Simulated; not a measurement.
# NdSe, LDA: a self-consistent calculation at fixed positions

Program: an electronic-structure code (development build), plane waves with its own PAW datasets. The cell is a known structure type with other elements put in, at an estimated volume. It was generated, and needn't be a real material.

## Input

Lengths are in Å, energies in eV and positions fractional. Keys for the starting density, mixing and convergence are left out.

```yaml
crystal:
  lattice:
    - [0.0, 3.11478013, 3.11478013]
    - [3.11478013, 0.0, 3.11478013]
    - [3.11478013, 3.11478013, 0.0]
  atoms:
    - { symbol: Nd, position: [0.0, 0.0, 0.0], spin: 4.0 }
    - { symbol: Se, position: [0.5, 0.5, 0.5] }
kpoints:
  mp_grid: { grid: [5, 5, 5], shift: [0.0, 0.0, 0.0] }
magnetization:
  spin_polarized: true
scf:
  occupations: { method: fermi_dirac, width: 0.0648 }
hamiltonian:
  pseudopotentials: { kind: paw }
  xc: lda
basis:
  ecutwfc: 420
```

## Result

- Free energy: -12530.7456 eV per cell, -6265.3728 eV per atom (its zero depends on the PAW datasets)
- Energy extrapolated to zero smearing: -12530.6517 eV per cell
- Valence electrons: 30
- k-points at the start of the run: 10
- Spin: collinear
- Total spin moment of the cell: about 3.8 μB

Electrons near each atom are the smooth valence density's integral over a sphere (radii in Å: Nd 1.40, Se 1.40). The spheres may overlap, only waves up to 11 Å⁻¹ are summed, and the values aren't ionic charges. The spin moments are the program's own, from other spheres that don't overlap.

| Atom | Electrons | Spin moment, μB |
|---|---|---|
| Nd 1 | 11.54 | 3.56 |
| Se 2 | 15.07 | -0.03 |

Long-wave Fourier components of the smooth valence density, as its integral over the cell times exp(-iG·r), in electrons:

| h k l | d, Å | Re | Im |
|---|---|---|---|
| 0 0 1 | 3.597 | -4.10 | 0.00 |
| 0 1 0 | 3.597 | -4.10 | 0.00 |
| 1 0 0 | 3.597 | -4.10 | 0.00 |
| 1 1 1 | 3.597 | -4.10 | 0.00 |
| 0 1 1 | 3.115 | 18.1 | 0.00 |
| 1 0 1 | 3.115 | 18.1 | 0.00 |
| 1 1 0 | 3.115 | 18.1 | 0.00 |
| 1 2 1 | 2.203 | 12.6 | 0.00 |
| 2 1 1 | 2.203 | 12.6 | 0.00 |
| 0 1 -1 | 2.203 | 12.6 | 0.00 |
| 1 0 -1 | 2.203 | 12.6 | 0.00 |
| 1 1 2 | 2.203 | 12.6 | 0.00 |
| 1 -1 0 | 2.203 | 12.6 | 0.00 |
| 1 1 -1 | 1.878 | -4.44 | 0.00 |

This state isn't known to be the ground state. An open f shell has many self-consistent states, and a run often ends in a higher one.
